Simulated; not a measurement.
# Se2Mo, PBE: a self-consistent calculation at fixed positions

Program: an electronic-structure code (development build), plane waves with its own PAW datasets. The cell is strained, with displaced atoms. It was generated, and needn't be a real material.

## Input

Lengths are in Å, energies in eV and positions fractional. Keys for the starting density, mixing and convergence are left out.

```yaml
crystal:
  lattice:
    - [3.240798, -0.003129, -0.004637]
    - [-1.623109, 2.812936, -0.003039]
    - [-1.630408, 0.926541, 6.392978]
  atoms:
    - { symbol: Se, position: [0.750081, 0.259377, 0.252995] }
    - { symbol: Mo, position: [0.326384, 0.646277, 0.000743] }
    - { symbol: Se, position: [0.588677, 0.403779, 0.751008] }
kpoints:
  mp_grid: { grid: [6, 6, 3], shift: [0.0, 0.0, 0.0] }
magnetization:
  spin_polarized: false
scf:
  occupations: { method: fermi_dirac }
  lower_state_search: "off"
hamiltonian:
  pseudopotentials: { kind: paw }
  xc: pbe
basis:
  ecutwfc: 420
```

## Result

- Free energy: -15895.9382 eV per cell, -5298.6461 eV per atom (its zero depends on the PAW datasets)
- Energy extrapolated to zero smearing: -15895.9379 eV per cell
- Valence electrons: 46
- k-points at the start of the run: 56
- Spin: not polarised

Electrons near each atom are the smooth valence density's integral over a sphere (radii in Å: Se 1.40, Mo 1.40). The spheres may overlap, only waves up to 11 Å⁻¹ are summed, and the values aren't ionic charges.

| Atom | Electrons |
|---|---|
| Se 1 | 15.29 |
| Mo 2 | 13.02 |
| Se 3 | 15.31 |

Long-wave Fourier components of the smooth valence density, as its integral over the cell times exp(-iG·r), in electrons:

| h k l | d, Å | Re | Im |
|---|---|---|---|
| 0 0 1 | 6.392 | 11.9 | -0.05 |
| 0 0 2 | 3.196 | -14.4 | 0.49 |
| 0 1 0 | 2.783 | -13.5 | -10.6 |
| 1 -1 -1 | 2.781 | -11.7 | -8.07 |
| 1 0 0 | 2.774 | -12.0 | 9.50 |
| 1 -1 0 | 2.696 | -8.98 | -3.67 |
| 1 0 -1 | 2.696 | -7.94 | 2.35 |
| 0 1 1 | 2.695 | -8.51 | -2.11 |
| 0 1 -1 | 2.429 | 0.36 | 12.0 |
| 1 -1 -2 | 2.425 | 2.92 | 14.7 |
| 1 0 1 | 2.417 | 1.61 | -13.2 |
| 1 0 -2 | 2.269 | 5.43 | -18.1 |
| 1 -1 1 | 2.266 | 5.50 | 17.0 |
| 0 1 2 | 2.263 | 4.93 | 17.9 |

This state isn't known to be the ground state.
